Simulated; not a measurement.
# O4Zr2, r2SCAN: a self-consistent calculation at fixed positions

Program: an electronic-structure code (development build), plane waves with its own PAW datasets. The cell is strained, with displaced atoms. It was generated, and needn't be a real material.

## Input

Lengths are in Å, energies in eV and positions fractional. Keys for the starting density, mixing and convergence are left out.

```yaml
crystal:
  lattice:
    - [3.54062021, 0.01280716, 0.00531771]
    - [0.01280716, 3.55771355, -0.00263012]
    - [0.00767212, -0.00379461, 5.07320784]
  atoms:
    - { symbol: O, position: [0.00331418, 0.44433822, 0.05440922] }
    - { symbol: O, position: [0.01931227, 0.504953, 0.58515433] }
    - { symbol: O, position: [0.51902278, 0.00608373, 0.437479] }
    - { symbol: O, position: [0.49137633, 0.00816461, 0.94493211] }
    - { symbol: Zr, position: [0.00638379, 0.03083556, 0.04862628] }
    - { symbol: Zr, position: [0.49427797, 0.49855015, 0.5091648] }
kpoints:
  mp_grid: { grid: [5, 5, 4], shift: [0.5, 0.0, 0.5] }
magnetization:
  spin_polarized: false
scf:
  occupations: { method: cold, width: 0.0215 }
  lower_state_search: "off"
hamiltonian:
  pseudopotentials: { kind: paw }
  xc: r2scan
basis:
  ecutwfc: 500
```

## Result

- Free energy: -10663.2867 eV per cell, -1777.2145 eV per atom (its zero depends on the PAW datasets)
- Energy extrapolated to zero smearing: -10663.2867 eV per cell
- Valence electrons: 48
- k-points at the start of the run: 50
- Spin: not polarised

Electrons near each atom are the smooth valence density's integral over a sphere (radii in Å: O 0.95, Zr 1.40). The spheres may overlap, only waves up to 11 Å⁻¹ are summed, and the values aren't ionic charges.

| Atom | Electrons |
|---|---|
| O 1 | 6.43 |
| O 2 | 6.08 |
| O 3 | 6.06 |
| O 4 | 6.01 |
| Zr 5 | 13.00 |
| Zr 6 | 12.00 |

Long-wave Fourier components of the smooth valence density, as its integral over the cell times exp(-iG·r), in electrons:

| h k l | d, Å | Re | Im |
|---|---|---|---|
| 0 0 1 | 5.073 | 0.22 | -1.41 |
| 0 1 0 | 3.558 | 0.32 | -3.42 |
| 1 0 0 | 3.541 | 0.06 | -0.92 |
| 0 1 -1 | 2.915 | 12.1 | 0.52 |
| 0 1 1 | 2.911 | 10.2 | -5.76 |
| 1 0 1 | 2.908 | 12.0 | -1.51 |
| 1 0 -1 | 2.899 | 11.0 | 0.79 |
| 0 0 2 | 2.537 | 20.3 | -4.14 |
| 1 1 0 | 2.519 | -6.46 | -0.96 |
| 1 -1 0 | 2.501 | -6.37 | 2.57 |
| 1 1 1 | 2.257 | -1.24 | -4.67 |
| 1 1 -1 | 2.255 | 0.27 | -1.69 |
| 1 -1 1 | 2.246 | 0.39 | -0.71 |
| 1 -1 -1 | 2.240 | -1.00 | 2.29 |

This state isn't known to be the ground state.
